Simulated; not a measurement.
# N2Nb2Cr2, PBE: a self-consistent calculation at fixed positions

Program: an electronic-structure code (development build), plane waves with its own PAW datasets. The cell is strained, with displaced atoms. It was generated, and needn't be a real material.

## Input

Lengths are in Å, energies in eV and positions fractional. Keys for the starting density, mixing and convergence are left out.

```yaml
crystal:
  lattice:
    - [3.022826, 0.002673, 0.037041]
    - [0.002673, 3.078399, -0.016893]
    - [0.090146, -0.041111, 7.298643]
  atoms:
    - { symbol: "N", position: [0.999447, 0.505057, 0.346786] }
    - { symbol: "N", position: [0.522232, 0.013473, 0.65168] }
    - { symbol: Nb, position: [0.987482, 0.504725, 0.668629] }
    - { symbol: Nb, position: [0.481961, 0.029816, 0.328296] }
    - { symbol: Cr, position: [0.978139, 0.500528, 0.084108] }
    - { symbol: Cr, position: [0.516732, 0.013104, 0.911027] }
kpoints:
  mp_grid: { grid: [6, 6, 3], shift: [0.5, 0.0, 0.0] }
magnetization:
  spin_polarized: false
scf:
  occupations: { method: fermi_dirac }
  lower_state_search: "off"
hamiltonian:
  pseudopotentials: { kind: paw }
  xc: pbe
basis:
  ecutwfc: 420
```

## Result

- Free energy: -16632.3025 eV per cell, -2772.0504 eV per atom (its zero depends on the PAW datasets)
- Energy extrapolated to zero smearing: -16632.2543 eV per cell
- Valence electrons: 64
- k-points at the start of the run: 54
- Spin: not polarised

Electrons near each atom are the smooth valence density's integral over a sphere (radii in Å: N 1.02, Nb 1.40, Cr 1.40). The spheres may overlap, only waves up to 11 Å⁻¹ are summed, and the values aren't ionic charges.

| Atom | Electrons |
|---|---|
| N 1 | 5.15 |
| N 2 | 5.16 |
| Nb 3 | 11.76 |
| Nb 4 | 11.74 |
| Cr 5 | 14.00 |
| Cr 6 | 14.05 |

Long-wave Fourier components of the smooth valence density, as the integral over the cell of the density times exp(-iG·r), in electrons:

| h k l | d, Å | Re | Im |
|---|---|---|---|
| 0 0 1 | 7.297 | 5.88 | 0.21 |
| 0 0 2 | 3.648 | -1.58 | 0.11 |
| 0 1 0 | 3.078 | -0.17 | -2.06 |
| 1 0 0 | 3.022 | 0.02 | 2.58 |
| 0 1 -1 | 2.848 | 0.48 | -3.55 |
| 0 1 1 | 2.825 | -0.53 | 3.48 |
| 1 0 1 | 2.817 | -1.33 | -1.71 |
| 1 0 -1 | 2.768 | 1.30 | 5.13 |
| 0 0 3 | 2.432 | 14.6 | 0.33 |
| 0 1 -2 | 2.366 | -1.69 | -16.7 |
| 1 0 2 | 2.356 | 1.85 | -16.0 |
| 0 1 2 | 2.340 | 0.69 | 16.9 |
| 1 0 -2 | 2.300 | -0.82 | 17.2 |
| 1 1 0 | 2.159 | -27.2 | 1.07 |

This state isn't known to be the ground state. Spin polarisation was switched off, and a magnetic state may lie much lower.
